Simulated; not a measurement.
# Mg2Be, PBE: a self-consistent calculation at fixed positions

Program: an electronic-structure code (development build), plane waves with its own PAW datasets. The cell is a known structure type with other elements put in, then strained and with its atoms displaced. It was generated, and needn't be a real material.

## Input

Lengths are in Å, energies in eV and positions fractional. Keys for the starting density, mixing and convergence are left out.

```yaml
crystal:
  lattice:
    - [0.000734, 2.477182, 2.484824]
    - [2.481963, 0.005457, 2.480101]
    - [2.492424, 2.482922, -0.005005]
  atoms:
    - { symbol: Mg, position: [0.216555, 0.229672, 0.286702] }
    - { symbol: Mg, position: [0.75755, 0.785051, 0.62603] }
    - { symbol: Be, position: [0.03195, 0.935573, 0.990859] }
kpoints:
  mp_grid: { grid: [6, 6, 6], shift: [0.0, 0.5, 0.5] }
magnetization:
  spin_polarized: false
scf:
  occupations: { method: fermi_dirac }
  lower_state_search: "off"
hamiltonian:
  pseudopotentials: { kind: paw }
  xc: pbe
basis:
  ecutwfc: 420
```

## Result

- Free energy: -3932.3940 eV per cell, -1310.7980 eV per atom (its zero depends on the PAW datasets)
- Energy extrapolated to zero smearing: -3932.3719 eV per cell
- Valence electrons: 22
- k-points at the start of the run: 108
- Spin: not polarised

Electrons near each atom are the smooth valence density's integral over a sphere (radii in Å: Mg 1.40, Be 1.31). The spheres may overlap, only waves up to 11 Å⁻¹ are summed, and the values aren't ionic charges.

| Atom | Electrons |
|---|---|
| Mg 1 | 10.09 |
| Mg 2 | 10.11 |
| Be 3 | 2.93 |

Long-wave Fourier components of the smooth valence density, as its integral over the cell times exp(-iG·r), in electrons:

| h k l | d, Å | Re | Im |
|---|---|---|---|
| 0 0 1 | 2.875 | -5.86 | -1.82 |
| 1 1 1 | 2.868 | 3.31 | 1.02 |
| 1 0 0 | 2.866 | 2.43 | -0.01 |
| 0 1 0 | 2.859 | 3.01 | 0.18 |
| 0 1 1 | 2.487 | -11.6 | -2.60 |
| 1 1 0 | 2.485 | -12.0 | -0.35 |
| 1 0 1 | 2.477 | -10.9 | -4.24 |
| 1 0 -1 | 1.761 | 8.21 | -1.57 |
| 1 1 2 | 1.759 | 6.59 | 4.35 |
| 0 1 -1 | 1.754 | 7.65 | -2.58 |
| 1 2 1 | 1.754 | 10.1 | 2.71 |
| 2 1 1 | 1.754 | 9.63 | 3.96 |
| 1 -1 0 | 1.751 | 10.3 | 1.33 |
| 0 1 2 | 1.502 | 5.83 | 3.18 |

This state isn't known to be the ground state.
